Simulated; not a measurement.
# Ni4P10S4Sn2, r2SCAN: a self-consistent calculation at fixed positions

Program: an electronic-structure code (development build), plane waves with its own PAW datasets. The cell is a stack of two films. It was generated, and needn't be a real material.

## Input

Lengths are in Å, energies in eV and positions fractional. Keys for the starting density, mixing and convergence are left out.

```yaml
crystal:
  lattice:
    - [5.699158, -0.023695, 0.000262]
    - [0.323224, -5.680642, -0.012448]
    - [0.000548, 0.026182, 11.927007]
  atoms:
    - { symbol: Ni, position: [0.24137, 0.631223, 0.359628] }
    - { symbol: Ni, position: [0.24323, 0.129745, 0.118293] }
    - { symbol: Ni, position: [0.742697, 0.139242, 0.35768] }
    - { symbol: Ni, position: [0.738279, 0.632347, 0.120347] }
    - { symbol: P, position: [0.855839, 0.250927, 0.173898] }
    - { symbol: P, position: [0.627672, 0.518583, 0.412194] }
    - { symbol: P, position: [0.126304, 0.747873, 0.067777] }
    - { symbol: P, position: [0.350348, 0.022692, 0.304619] }
    - { symbol: S, position: [0.636802, 0.024977, 0.063274] }
    - { symbol: S, position: [0.847804, 0.754836, 0.305395] }
    - { symbol: S, position: [0.351317, 0.524089, 0.177325] }
    - { symbol: S, position: [0.132311, 0.24095, 0.419171] }
    - { symbol: P, position: [0.80893, 0.14057, 0.621984] }
    - { symbol: P, position: [0.264225, 0.692892, 0.621503] }
    - { symbol: P, position: [0.85929, 0.729144, 0.836746] }
    - { symbol: P, position: [0.252932, 0.67744, 0.810672] }
    - { symbol: P, position: [0.213695, 0.095022, 0.597801] }
    - { symbol: P, position: [0.793816, 0.136547, 0.809795] }
    - { symbol: Sn, position: [0.323356, 0.200882, 0.838252] }
    - { symbol: Sn, position: [0.738917, 0.627128, 0.59322] }
kpoints:
  mp_grid: { grid: [3, 3, 2], shift: [0.5, 0.5, 0.5] }
magnetization:
  spin_polarized: false
scf:
  occupations: { method: fermi_dirac }
  lower_state_search: "off"
hamiltonian:
  pseudopotentials: { kind: paw }
  xc: r2scan
basis:
  ecutwfc: 500
```

## Result

- Free energy: -46673.2563 eV per cell, -2333.6628 eV per atom (its zero depends on the PAW datasets)
- Energy extrapolated to zero smearing: -46673.0933 eV per cell
- Valence electrons: 174
- k-points at the start of the run: 9
- Spin: not polarised

Electrons near each atom are the smooth valence density's integral over a sphere (radii in Å: Ni 1.38, P 1.39, S 1.32, Sn 1.40). The spheres may overlap, only waves up to 11 Å⁻¹ are summed, and the values aren't ionic charges.

| Atom | Electrons |
|---|---|
| Ni 1 | 17.64 |
| Ni 2 | 17.65 |
| Ni 3 | 17.71 |
| Ni 4 | 17.60 |
| P 5 | 4.49 |
| P 6 | 4.70 |
| P 7 | 4.38 |
| P 8 | 4.49 |
| S 9 | 5.32 |
| S 10 | 5.38 |
| S 11 | 5.42 |
| S 12 | 5.44 |
| P 13 | 4.51 |
| P 14 | 4.51 |
| P 15 | 4.34 |
| P 16 | 4.53 |
| P 17 | 4.49 |
| P 18 | 4.49 |
| Sn 19 | 12.05 |
| Sn 20 | 12.24 |

Long-wave Fourier components of the smooth valence density, as its integral over the cell times exp(-iG·r), in electrons:

| h k l | d, Å | Re | Im |
|---|---|---|---|
| 0 0 1 | 11.927 | -3.48 | -39.1 |
| 0 0 2 | 5.963 | -12.5 | -3.76 |
| 1 0 0 | 5.689 | -1.09 | 0.27 |
| 0 1 0 | 5.679 | -0.27 | -0.43 |
| 0 1 -1 | 5.136 | 7.54 | -7.70 |
| 1 0 1 | 5.135 | -1.15 | -10.0 |
| 1 0 -1 | 5.134 | -6.11 | -8.73 |
| 0 1 1 | 5.119 | 11.8 | -3.37 |
| 1 1 0 | 4.147 | -9.78 | -2.39 |
| 0 1 -2 | 4.122 | -14.6 | -1.94 |
| 1 0 2 | 4.117 | 13.3 | 4.66 |
| 1 0 -2 | 4.115 | -12.2 | 6.12 |
| 0 1 2 | 4.104 | 10.7 | 8.73 |
| 0 0 3 | 3.976 | -1.98 | -30.3 |

This state isn't known to be the ground state.
